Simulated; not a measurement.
# Cd2Cl10, r2SCAN: a self-consistent calculation at fixed positions

Program: an electronic-structure code (development build), plane waves with its own PAW datasets. The cell is a known structure type with other elements put in, at an estimated volume. It was generated, and needn't be a real material.

## Input

Lengths are in Å, energies in eV and positions fractional. Keys for the starting density, mixing and convergence are left out.

```yaml
crystal:
  lattice:
    - [6.245008, 0.0, 0.0]
    - [-2.996152, 6.09974, 0.0]
    - [-0.143895, -3.403587, 8.614629]
  atoms:
    - { symbol: Cd, position: [0.89344, 0.77745, 0.27635] }
    - { symbol: Cd, position: [0.10656, 0.22255, 0.72365] }
    - { symbol: Cl, position: [0.2479, 0.18731, 0.45515] }
    - { symbol: Cl, position: [0.7521, 0.81269, 0.54485] }
    - { symbol: Cl, position: [0.12329, 0.61827, 0.35255] }
    - { symbol: Cl, position: [0.87671, 0.38173, 0.64745] }
    - { symbol: Cl, position: [0.69257, 0.99432, 0.25183] }
    - { symbol: Cl, position: [0.30743, 0.00568, 0.74817] }
    - { symbol: Cl, position: [0.54584, 0.41557, 0.16637] }
    - { symbol: Cl, position: [0.45416, 0.58443, 0.83363] }
    - { symbol: Cl, position: [0.07785, 0.81505, 0.06369] }
    - { symbol: Cl, position: [0.92215, 0.18495, 0.93631] }
kpoints:
  mp_grid: { grid: [3, 3, 2], shift: [0.0, 0.5, 0.5] }
magnetization:
  spin_polarized: false
scf:
  occupations: { method: fermi_dirac }
  lower_state_search: "off"
hamiltonian:
  pseudopotentials: { kind: paw }
  xc: r2scan
basis:
  ecutwfc: 500
```

## Result

- Free energy: -27372.5545 eV per cell, -2281.0462 eV per atom (its zero depends on the PAW datasets)
- Energy extrapolated to zero smearing: -27372.1124 eV per cell
- Valence electrons: 110
- k-points at the start of the run: 9
- Spin: not polarised

Electrons near each atom are the smooth valence density's integral over a sphere (radii in Å: Cd 1.40, Cl 1.28). The spheres may overlap, only waves up to 11 Å⁻¹ are summed, and the values aren't ionic charges.

| Atom | Electrons |
|---|---|
| Cd 1 | 18.99 |
| Cd 2 | 18.99 |
| Cl 3 | 6.07 |
| Cl 4 | 6.07 |
| Cl 5 | 6.05 |
| Cl 6 | 6.05 |
| Cl 7 | 6.04 |
| Cl 8 | 6.04 |
| Cl 9 | 6.08 |
| Cl 10 | 6.08 |
| Cl 11 | 6.07 |
| Cl 12 | 6.07 |

Long-wave Fourier components of the smooth valence density, as its integral over the cell times exp(-iG·r), in electrons:

| h k l | d, Å | Re | Im |
|---|---|---|---|
| 0 0 1 | 8.615 | -8.07 | 0.00 |
| 0 1 -1 | 5.821 | -37.9 | 0.00 |
| 0 1 0 | 5.673 | 8.02 | 0.00 |
| 1 0 0 | 5.508 | 30.5 | 0.00 |
| 1 -1 0 | 5.433 | 28.0 | 0.00 |
| 1 0 -1 | 5.090 | -28.0 | 0.00 |
| 1 -1 1 | 4.991 | -28.0 | 0.00 |
| 0 0 2 | 4.307 | -32.5 | 0.00 |
| 1 0 1 | 4.292 | 15.9 | 0.00 |
| 1 -1 -1 | 4.281 | 18.3 | 0.00 |
| 0 1 -2 | 4.268 | 6.74 | 0.00 |
| 0 1 1 | 4.097 | 31.8 | 0.00 |
| 1 0 -2 | 3.748 | -14.8 | 0.00 |
| 1 -1 2 | 3.692 | -16.5 | 0.00 |

This state isn't known to be the ground state.
